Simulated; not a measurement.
# Y2Cu4Br6, a composed functional: a self-consistent calculation at fixed positions

Program: an electronic-structure code (development build), plane waves with its own PAW datasets. The cell is a known structure type with other elements put in, then strained and with its atoms displaced. It was generated, and needn't be a real material.

## Input

Lengths are in Å, energies in eV and positions fractional. Keys for the starting density, mixing and convergence are left out.

```yaml
crystal:
  lattice:
    - [4.746228, 6.036961, 0.022767]
    - [4.736635, -6.029292, -0.03055]
    - [0.004584, -0.025101, -5.636574]
  atoms:
    - { symbol: "Y", position: [0.657203, 0.319912, 0.750433] }
    - { symbol: "Y", position: [0.336506, 0.675265, 0.246381] }
    - { symbol: Cu, position: [0.846658, 0.85348, 0.01244] }
    - { symbol: Cu, position: [0.140332, 0.149557, 0.536709] }
    - { symbol: Cu, position: [0.138943, 0.165218, 0.045591] }
    - { symbol: Cu, position: [0.839763, 0.817349, 0.505173] }
    - { symbol: Br, position: [0.111177, 0.884569, 0.742835] }
    - { symbol: Br, position: [0.877678, 0.098891, 0.259917] }
    - { symbol: Br, position: [0.557725, 0.847484, 0.769849] }
    - { symbol: Br, position: [0.418875, 0.15592, 0.220804] }
    - { symbol: Br, position: [0.858628, 0.609489, 0.250457] }
    - { symbol: Br, position: [0.183259, 0.427634, 0.740471] }
kpoints:
  mp_grid: { grid: [3, 3, 3], shift: [0.5, 0.5, 0.5] }
magnetization:
  spin_polarized: false
scf:
  occupations: { method: gaussian, width: 0.036 }
  lower_state_search: "off"
hamiltonian:
  pseudopotentials: { kind: paw }
  xc:
    exchange: { pbe: { weight: 1.0, kappa: 0.95, mu: 0.2407 } }
    correlation: pbesol
basis:
  ecutwfc: 420
```

## Result

- Free energy: -51127.1915 eV per cell, -4260.5993 eV per atom (its zero depends on the PAW datasets)
- Energy extrapolated to zero smearing: -51127.1862 eV per cell
- Valence electrons: 140
- k-points at the start of the run: 14
- Spin: not polarised

Electrons near each atom are the smooth valence density's integral over a sphere (radii in Å: Y 1.40, Cu 1.40, Br 1.40). The spheres may overlap, only waves up to 11 Å⁻¹ are summed, and the values aren't ionic charges.

| Atom | Electrons |
|---|---|
| Y 1 | 8.65 |
| Y 2 | 8.64 |
| Cu 3 | 18.65 |
| Cu 4 | 18.57 |
| Cu 5 | 18.56 |
| Cu 6 | 18.68 |
| Br 7 | 6.24 |
| Br 8 | 6.30 |
| Br 9 | 6.06 |
| Br 10 | 6.08 |
| Br 11 | 6.26 |
| Br 12 | 6.11 |

Long-wave Fourier components of the smooth valence density, as its integral over the cell times exp(-iG·r), in electrons:

| h k l | d, Å | Re | Im |
|---|---|---|---|
| 1 0 0 | 7.462 | 37.3 | 0.79 |
| 0 1 0 | 7.450 | 36.1 | 2.20 |
| 1 -1 0 | 6.033 | 61.3 | 1.97 |
| 0 0 1 | 5.636 | 0.68 | -1.69 |
| 1 1 0 | 4.741 | -16.5 | 0.88 |
| 0 1 1 | 4.510 | 6.65 | -3.89 |
| 1 0 -1 | 4.507 | 0.79 | 2.14 |
| 1 0 1 | 4.488 | -3.52 | -2.76 |
| 0 1 -1 | 4.480 | -1.86 | -1.35 |
| 1 -1 -1 | 4.137 | -4.42 | 6.45 |
| 1 -1 1 | 4.101 | 2.95 | 1.90 |
| 2 0 0 | 3.731 | -20.9 | -0.52 |
| 0 2 0 | 3.725 | -32.7 | -2.60 |
| 2 -1 0 | 3.705 | 54.3 | 2.45 |

This state isn't known to be the ground state.
